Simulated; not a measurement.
# V2N2, PBE +U: a self-consistent calculation at fixed positions

Program: an electronic-structure code (development build), plane waves with its own PAW datasets. The cell is a known structure type with other elements put in, at an estimated volume. It was generated, and needn't be a real material.

## Input

Lengths are in Å, energies in eV and positions fractional. Keys for the starting density, mixing and convergence are left out.

```yaml
crystal:
  lattice:
    - [4.18886316, 2.09443158, 2.09443158]
    - [2.09443158, 4.18886316, 2.09443158]
    - [2.09443158, 2.09443158, 4.18886316]
  atoms:
    - { symbol: V, position: [0.0, 0.0, 0.0], spin: 2.0 }
    - { symbol: V, position: [0.5, 0.5, 0.5], spin: 2.0 }
    - { symbol: "N", position: [0.25, 0.25, 0.25] }
    - { symbol: "N", position: [0.75, 0.75, 0.75] }
kpoints:
  mp_grid: { grid: [7, 7, 7], shift: [0.0, 0.0, 0.0] }
magnetization:
  spin_polarized: true
scf:
  occupations: { method: fermi_dirac }
hamiltonian:
  pseudopotentials: { kind: paw }
  xc: pbe
  hubbard:
    sites: [{ species: V, l: d, u_eff: 2.45 }]
    projectors: all-electron-ortho-atomic
basis:
  ecutwfc: 420
```

## Result

- Free energy: -6592.0917 eV per cell, -1648.0229 eV per atom (its zero depends on the PAW datasets)
- Energy extrapolated to zero smearing: -6592.0788 eV per cell
- Valence electrons: 36
- k-points at the start of the run: 172 (the crystal's symmetry wasn't imposed)
- Spin: collinear
- Total spin moment of the cell: about 0.0 μB

Electrons near each atom are the smooth valence density's integral over a sphere (radii in Å: V 1.40, N 1.02). The spheres may overlap, only waves up to 11 Å⁻¹ are summed, and the values aren't ionic charges. The spin moments are the program's own, from other spheres that don't overlap.

| Atom | Electrons | Spin moment, μB |
|---|---|---|
| V 1 | 12.82 | 1.43 |
| V 2 | 12.82 | -1.43 |
| N 3 | 5.07 | 0.00 |
| N 4 | 5.07 | 0.00 |

Long-wave Fourier components of the smooth valence density, as its integral over the cell times exp(-iG·r), in electrons:

| h k l | d, Å | Re | Im |
|---|---|---|---|
| 0 1 1 | 2.418 | 8.34 | 0.00 |
| 1 0 1 | 2.418 | 8.34 | 0.00 |
| 1 1 0 | 2.418 | 8.34 | 0.00 |
| 2 2 2 | 2.418 | 8.48 | 0.00 |
| 1 2 1 | 2.094 | 16.6 | 0.00 |
| 1 1 2 | 2.094 | 16.6 | 0.00 |
| 2 1 1 | 2.094 | 16.6 | 0.00 |
| 1 -1 0 | 1.481 | 9.13 | 0.00 |
| 2 3 3 | 1.481 | 9.50 | 0.00 |
| 0 1 -1 | 1.481 | 9.13 | 0.00 |
| 1 0 -1 | 1.481 | 9.13 | 0.00 |
| 3 3 2 | 1.481 | 9.50 | 0.00 |
| 3 2 3 | 1.481 | 9.50 | 0.00 |
| 0 2 0 | 1.263 | 3.87 | 0.00 |

This state isn't known to be the ground state.
